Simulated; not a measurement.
# As2N8Dy2, PBE: a self-consistent calculation at fixed positions

Program: an electronic-structure code (development build), plane waves with its own PAW datasets. The cell is a known structure type with other elements put in, then strained and with its atoms displaced. It was generated, and needn't be a real material.

## Input

Lengths are in Å, energies in eV and positions fractional. Keys for the starting density, mixing and convergence are left out.

```yaml
crystal:
  lattice:
    - [5.435534, 0.02145, 0.0559]
    - [0.022067, 5.713811, 0.047143]
    - [-0.547273, 0.041542, 5.193481]
  atoms:
    - { symbol: As, position: [0.241289, 0.306544, 0.001058] }
    - { symbol: As, position: [0.749766, 0.700085, 0.010654] }
    - { symbol: "N", position: [0.495223, 0.445856, 0.266097] }
    - { symbol: "N", position: [0.003312, 0.448931, 0.724197] }
    - { symbol: "N", position: [0.515044, 0.556386, 0.736272] }
    - { symbol: "N", position: [0.997467, 0.552509, 0.282834] }
    - { symbol: "N", position: [0.11426, 0.093145, 0.243226] }
    - { symbol: "N", position: [0.413874, 0.104276, 0.751832] }
    - { symbol: "N", position: [0.898335, 0.900207, 0.750086] }
    - { symbol: "N", position: [0.600896, 0.919012, 0.241527] }
    - { symbol: Dy, position: [0.249084, 0.758435, 0.49308] }
    - { symbol: Dy, position: [0.760995, 0.241548, 0.495446] }
kpoints:
  mp_grid: { grid: [4, 3, 4], shift: [0.0, 0.0, 0.0] }
magnetization:
  spin_polarized: false
scf:
  occupations: { method: fermi_dirac }
  lower_state_search: "off"
hamiltonian:
  pseudopotentials: { kind: paw }
  xc: pbe
basis:
  ecutwfc: 420
```

## Result

- Free energy: -33976.4275 eV per cell, -2831.3690 eV per atom (its zero depends on the PAW datasets)
- Energy extrapolated to zero smearing: -33975.8405 eV per cell
- Valence electrons: 110
- k-points at the start of the run: 26
- Spin: not polarised

Electrons near each atom are the smooth valence density's integral over a sphere (radii in Å: As 1.40, N 1.02, Dy 1.40). The spheres may overlap, only waves up to 11 Å⁻¹ are summed, and the values aren't ionic charges.

| Atom | Electrons |
|---|---|
| As 1 | 14.39 |
| As 2 | 14.36 |
| N 3 | 4.65 |
| N 4 | 4.67 |
| N 5 | 4.62 |
| N 6 | 4.70 |
| N 7 | 4.58 |
| N 8 | 4.45 |
| N 9 | 4.51 |
| N 10 | 4.52 |
| Dy 11 | 18.14 |
| Dy 12 | 18.16 |

Long-wave Fourier components of the smooth valence density, as its integral over the cell times exp(-iG·r), in electrons:

| h k l | d, Å | Re | Im |
|---|---|---|---|
| 0 1 0 | 5.713 | -8.78 | -0.13 |
| 1 0 0 | 5.411 | 1.48 | 0.32 |
| 0 0 1 | 5.198 | -9.94 | -2.11 |
| 1 1 0 | 3.947 | 2.01 | -0.42 |
| 1 0 -1 | 3.940 | -0.81 | -0.01 |
| 1 -1 0 | 3.910 | -3.25 | 1.20 |
| 0 1 1 | 3.877 | -6.00 | -0.17 |
| 0 1 -1 | 3.814 | -6.93 | 0.31 |
| 1 0 1 | 3.583 | -1.70 | -0.01 |
| 1 -1 -1 | 3.252 | 45.0 | -0.15 |
| 1 1 -1 | 3.235 | -43.6 | 0.80 |
| 1 1 1 | 3.060 | -46.0 | 0.28 |
| 1 -1 1 | 3.012 | 45.6 | 0.71 |
| 0 2 0 | 2.857 | -24.3 | 0.23 |

This state isn't known to be the ground state.
